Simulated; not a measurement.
# Al2F10Mn2, r2SCAN: a self-consistent calculation at fixed positions

Program: an electronic-structure code (development build), plane waves with its own PAW datasets. The cell is strained, with displaced atoms. It was generated, and needn't be a real material.

## Input

Lengths are in Å, energies in eV and positions fractional. Keys for the starting density, mixing and convergence are left out.

```yaml
crystal:
  lattice:
    - [-9.429371, -0.008497, 0.03684]
    - [-0.013825, 0.006769, 3.544056]
    - [-0.002526, 4.87929, 1.781341]
  atoms:
    - { symbol: Al, position: [0.732574, 0.814159, 0.403762] }
    - { symbol: Al, position: [0.255106, 0.20791, 0.586466] }
    - { symbol: F, position: [0.870755, 0.718871, 0.63625] }
    - { symbol: F, position: [0.095808, 0.394045, 0.311679] }
    - { symbol: F, position: [0.609145, 0.773154, 0.632079] }
    - { symbol: F, position: [0.374838, 0.347613, 0.329811] }
    - { symbol: F, position: [0.750996, 0.306353, 0.398813] }
    - { symbol: F, position: [0.255702, 0.691188, 0.580311] }
    - { symbol: F, position: [0.892272, 0.865829, 0.137608] }
    - { symbol: F, position: [0.10711, 0.053758, 0.904224] }
    - { symbol: F, position: [0.617255, 0.865101, 0.106758] }
    - { symbol: F, position: [0.37322, 0.068779, 0.884105] }
    - { symbol: Mn, position: [0.011407, 0.436895, 0.00129] }
    - { symbol: Mn, position: [0.49956, 0.48822, 0.018647] }
kpoints:
  mp_grid: { grid: [2, 5, 4], shift: [0.5, 0.0, 0.5] }
magnetization:
  spin_polarized: false
scf:
  occupations: { method: fermi_dirac }
  lower_state_search: "off"
hamiltonian:
  pseudopotentials: { kind: paw }
  xc: r2scan
basis:
  ecutwfc: 500
```

## Result

- Free energy: -16994.6434 eV per cell, -1213.9031 eV per atom (its zero depends on the PAW datasets)
- Energy extrapolated to zero smearing: -16994.4326 eV per cell
- Valence electrons: 106
- k-points at the start of the run: 20
- Spin: not polarised

Electrons near each atom are the smooth valence density's integral over a sphere (radii in Å: Al 1.40, F 0.96, Mn 1.40). The spheres may overlap, only waves up to 11 Å⁻¹ are summed, and the values aren't ionic charges.

| Atom | Electrons |
|---|---|
| Al 1 | 5.30 |
| Al 2 | 4.40 |
| F 3 | 6.80 |
| F 4 | 6.81 |
| F 5 | 6.84 |
| F 6 | 6.86 |
| F 7 | 6.88 |
| F 8 | 6.87 |
| F 9 | 6.75 |
| F 10 | 6.79 |
| F 11 | 6.81 |
| F 12 | 6.78 |
| Mn 13 | 14.88 |
| Mn 14 | 14.38 |

Long-wave Fourier components of the smooth valence density, as the integral over the cell of the density times exp(-iG·r), in electrons:

| h k l | d, Å | Re | Im |
|---|---|---|---|
| 1 0 0 | 9.429 | 0.51 | -0.62 |
| 0 0 1 | 4.876 | 17.2 | -5.32 |
| 2 0 0 | 4.715 | 16.1 | -0.63 |
| 1 0 -1 | 4.334 | -3.78 | -2.47 |
| 1 0 1 | 4.328 | 6.26 | -4.46 |
| 2 0 -1 | 3.392 | 33.6 | -1.09 |
| 2 0 1 | 3.386 | 32.9 | -6.45 |
| 0 1 1 | 3.335 | -13.1 | 3.13 |
| 0 1 0 | 3.327 | -14.5 | 2.40 |
| 1 1 1 | 3.151 | 6.24 | -7.79 |
| 1 1 0 | 3.145 | -12.8 | 0.02 |
| 3 0 0 | 3.143 | 3.95 | -2.50 |
| 1 -1 -1 | 3.137 | 0.45 | 1.83 |
| 1 -1 0 | 3.129 | 10.6 | 6.63 |

This state isn't known to be the ground state. Spin polarisation was switched off, and a magnetic state may lie much lower.
